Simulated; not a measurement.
# Ti2O2, PBE +U: a self-consistent calculation at fixed positions

Program: an electronic-structure code (development build), plane waves with its own PAW datasets. The cell is a known structure type with other elements put in, at an estimated volume. It was generated, and needn't be a real material.

## Input

Lengths are in Å, energies in eV and positions fractional. Keys for the starting density, mixing and convergence are left out.

```yaml
crystal:
  lattice:
    - [4.44874564, 2.22437282, 2.22437282]
    - [2.22437282, 4.44874564, 2.22437282]
    - [2.22437282, 2.22437282, 4.44874564]
  atoms:
    - { symbol: Ti, position: [0.0, 0.0, 0.0], spin: 2.0 }
    - { symbol: Ti, position: [0.5, 0.5, 0.5], spin: 2.0 }
    - { symbol: O, position: [0.25, 0.25, 0.25] }
    - { symbol: O, position: [0.75, 0.75, 0.75] }
kpoints:
  mp_grid: { grid: [7, 7, 7], shift: [0.0, 0.0, 0.0] }
magnetization:
  spin_polarized: true
scf:
  occupations: { method: fermi_dirac }
hamiltonian:
  pseudopotentials: { kind: paw }
  xc: pbe
  hubbard:
    projectors: all-electron-ortho-atomic
    sites: [{ species: Ti, l: d, u_eff: 4.65 }]
basis:
  ecutwfc: 420
```

## Result

- Free energy: -6132.6936 eV per cell, -1533.1734 eV per atom (its zero depends on the PAW datasets)
- Energy extrapolated to zero smearing: -6132.6936 eV per cell
- Valence electrons: 36
- k-points at the start of the run: 172 (the crystal's symmetry wasn't imposed)
- Spin: collinear
- Total spin moment of the cell: about 0.0 μB

Electrons near each atom are the smooth valence density's integral over a sphere (radii in Å: Ti 1.40, O 0.95). The spheres may overlap, only waves up to 11 Å⁻¹ are summed, and the values aren't ionic charges. The spin moments are the program's own, from other spheres that don't overlap.

| Atom | Electrons | Spin moment, μB |
|---|---|---|
| Ti 1 | 11.04 | 1.38 |
| Ti 2 | 11.04 | -1.38 |
| O 3 | 5.77 | 0.00 |
| O 4 | 5.77 | 0.00 |

Long-wave Fourier components of the smooth valence density, as its integral over the cell times exp(-iG·r), in electrons:

| h k l | d, Å | Re | Im |
|---|---|---|---|
| 1 0 1 | 2.568 | 4.85 | 0.00 |
| 2 2 2 | 2.568 | 4.85 | 0.00 |
| 0 1 1 | 2.568 | 5.03 | 0.00 |
| 1 1 0 | 2.568 | 4.85 | 0.00 |
| 2 1 1 | 2.224 | 18.2 | 0.00 |
| 1 1 2 | 2.224 | 18.2 | 0.00 |
| 1 2 1 | 2.224 | 18.2 | 0.00 |
| 3 2 3 | 1.573 | 10.5 | 0.00 |
| 0 1 -1 | 1.573 | 10.5 | 0.00 |
| 1 -1 0 | 1.573 | 11.0 | 0.00 |
| 2 3 3 | 1.573 | 10.9 | 0.00 |
| 3 3 2 | 1.573 | 10.5 | 0.00 |
| 1 0 -1 | 1.573 | 11.0 | 0.00 |
| 3 2 1 | 1.341 | 1.98 | 0.00 |

This state isn't known to be the ground state.
